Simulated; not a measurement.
# Ta8In2C6, a composed functional: a self-consistent calculation at fixed positions

Program: an electronic-structure code (development build), plane waves with its own PAW datasets. The cell is a known structure type with other elements put in, at an estimated volume. It was generated, and needn't be a real material.

## Input

Lengths are in Å, energies in eV and positions fractional. Keys for the starting density, mixing and convergence are left out.

```yaml
crystal:
  lattice:
    - [1.636075, 2.833765, 0.0]
    - [-1.636075, 2.833765, 0.0]
    - [0.0, 0.0, 25.349365]
  atoms:
    - { symbol: Ta, position: [0.3333, 0.3334, 0.0548] }
    - { symbol: Ta, position: [0.6666, 0.6667, 0.5548] }
    - { symbol: Ta, position: [0.3333, 0.3334, 0.4452] }
    - { symbol: Ta, position: [0.6667, 0.6667, 0.9452] }
    - { symbol: Ta, position: [0.0, 0.0, 0.15801] }
    - { symbol: Ta, position: [0.0, 0.0, 0.65801] }
    - { symbol: Ta, position: [0.0, 0.0, 0.34199] }
    - { symbol: Ta, position: [0.0, 0.0, 0.84199] }
    - { symbol: In, position: [0.3333, 0.3334, 0.25] }
    - { symbol: In, position: [0.6666, 0.6667, 0.75] }
    - { symbol: C, position: [0.6667, 0.6666, 0.1079] }
    - { symbol: C, position: [0.3334, 0.3333, 0.6079] }
    - { symbol: C, position: [0.6667, 0.6666, 0.3921] }
    - { symbol: C, position: [0.3333, 0.3333, 0.8921] }
    - { symbol: C, position: [0.0, 0.0, 0.0] }
    - { symbol: C, position: [0.0, 0.0, 0.5] }
kpoints:
  mp_grid: { grid: [6, 6, 1], shift: [0.0, 0.0, 0.5] }
magnetization:
  spin_polarized: false
scf:
  occupations: { method: gaussian, width: 0.0161 }
  lower_state_search: "off"
hamiltonian:
  pseudopotentials: { kind: paw }
  xc:
    exchange: { pbe: { weight: 1.0, kappa: 1.187, mu: 0.2623 } }
    correlation: pbesol
basis:
  ecutwfc: 420
```

## Result

- Free energy: -92972.9357 eV per cell, -5810.8085 eV per atom (its zero depends on the PAW datasets)
- Energy extrapolated to zero smearing: -92972.9356 eV per cell
- Valence electrons: 154
- k-points at the start of the run: 20
- Spin: not polarised

Electrons near each atom are the smooth valence density's integral over a sphere (radii in Å: Ta 1.40, In 1.40, C 1.06). The spheres may overlap, only waves up to 11 Å⁻¹ are summed, and the values aren't ionic charges.

| Atom | Electrons |
|---|---|
| Ta 1 | 11.19 |
| Ta 2 | 11.19 |
| Ta 3 | 11.19 |
| Ta 4 | 11.19 |
| Ta 5 | 11.19 |
| Ta 6 | 11.19 |
| Ta 7 | 11.19 |
| Ta 8 | 11.19 |
| In 9 | 11.64 |
| In 10 | 11.64 |
| C 11 | 3.90 |
| C 12 | 3.90 |
| C 13 | 3.90 |
| C 14 | 3.90 |
| C 15 | 3.85 |
| C 16 | 3.85 |

Long-wave Fourier components of the smooth valence density, as its integral over the cell times exp(-iG·r), in electrons:

| h k l | d, Å | Re | Im |
|---|---|---|---|
| 0 0 2 | 12.675 | 4.34 | 0.00 |
| 0 0 4 | 6.337 | -4.45 | 0.00 |
| 0 0 6 | 4.225 | -3.45 | 0.00 |
| 0 0 8 | 3.169 | -0.55 | 0.00 |
| 0 1 0 | 2.834 | 5.02 | 0.00 |
| 1 0 0 | 2.834 | 5.02 | 0.00 |
| 1 1 0 | 2.834 | 5.03 | 0.00 |
| 0 1 1 | 2.816 | -14.6 | 0.01 |
| 0 1 -1 | 2.816 | 14.6 | -0.01 |
| 1 0 1 | 2.816 | -14.6 | 0.00 |
| 1 0 -1 | 2.816 | 14.6 | 0.01 |
| 1 1 1 | 2.816 | 14.6 | 0.00 |
| 1 1 -1 | 2.816 | -14.6 | 0.00 |
| 0 1 2 | 2.765 | -8.04 | 0.00 |

This state isn't known to be the ground state.
